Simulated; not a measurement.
# Li2Br6Rb2, r2SCAN: a self-consistent calculation at fixed positions

Program: an electronic-structure code (development build), plane waves with its own PAW datasets. The cell is a known structure type with other elements put in, then strained and with its atoms displaced. It was generated, and needn't be a real material.

## Input

Lengths are in Å, energies in eV and positions fractional. Keys for the starting density, mixing and convergence are left out.

```yaml
crystal:
  lattice:
    - [3.705274, 6.524812, 0.016632]
    - [-3.733549, 6.541136, -0.004252]
    - [0.017542, 0.006004, 6.248895]
  atoms:
    - { symbol: Li, position: [0.96631, 0.006805, 0.97802] }
    - { symbol: Li, position: [0.019207, 0.965343, 0.497441] }
    - { symbol: Br, position: [0.183907, 0.13593, 0.250948] }
    - { symbol: Br, position: [0.845717, 0.331624, 0.756774] }
    - { symbol: Br, position: [0.642759, 0.203096, 0.272099] }
    - { symbol: Br, position: [0.840782, 0.833879, 0.767749] }
    - { symbol: Br, position: [0.15345, 0.682882, 0.237998] }
    - { symbol: Br, position: [0.313997, 0.840724, 0.739814] }
    - { symbol: Rb, position: [0.327161, 0.345124, 0.785961] }
    - { symbol: Rb, position: [0.650429, 0.679156, 0.240627] }
kpoints:
  mp_grid: { grid: [3, 3, 3], shift: [0.0, 0.0, 0.0] }
magnetization:
  spin_polarized: false
scf:
  occupations: { method: fermi_dirac, width: 0.0445 }
  lower_state_search: "off"
hamiltonian:
  pseudopotentials: { kind: paw }
  xc: r2scan
basis:
  ecutwfc: 500
```

## Result

- Free energy: -23736.6392 eV per cell, -2373.6639 eV per atom (its zero depends on the PAW datasets)
- Energy extrapolated to zero smearing: -23736.5814 eV per cell
- Valence electrons: 66
- k-points at the start of the run: 14
- Spin: not polarised

Electrons near each atom are the smooth valence density's integral over a sphere (radii in Å: Li 1.40, Br 1.40, Rb 1.40). The spheres may overlap, only waves up to 11 Å⁻¹ are summed, and the values aren't ionic charges.

| Atom | Electrons |
|---|---|
| Li 1 | 2.81 |
| Li 2 | 2.79 |
| Br 3 | 5.98 |
| Br 4 | 6.00 |
| Br 5 | 5.99 |
| Br 6 | 6.07 |
| Br 7 | 6.03 |
| Br 8 | 6.02 |
| Rb 9 | 7.44 |
| Rb 10 | 7.44 |

Long-wave Fourier components of the smooth valence density, as its integral over the cell times exp(-iG·r), in electrons:

| h k l | d, Å | Re | Im |
|---|---|---|---|
| 1 1 0 | 6.533 | 5.18 | 0.39 |
| 0 1 0 | 6.477 | 4.16 | 1.21 |
| 1 0 0 | 6.452 | 3.56 | -1.51 |
| 0 0 1 | 6.249 | 2.13 | 0.18 |
| 1 1 1 | 4.520 | -4.27 | 1.30 |
| 1 1 -1 | 4.511 | 1.55 | 1.47 |
| 0 1 -1 | 4.506 | -3.81 | 0.00 |
| 1 0 1 | 4.502 | 2.10 | 2.74 |
| 0 1 1 | 4.488 | 1.33 | -0.74 |
| 1 0 -1 | 4.476 | -1.64 | -2.84 |
| 1 2 0 | 3.766 | 6.41 | -1.22 |
| 2 1 0 | 3.751 | 6.41 | 0.50 |
| 1 -1 0 | 3.719 | 6.45 | -2.52 |
| 2 2 0 | 3.267 | -11.4 | 1.26 |

This state isn't known to be the ground state.
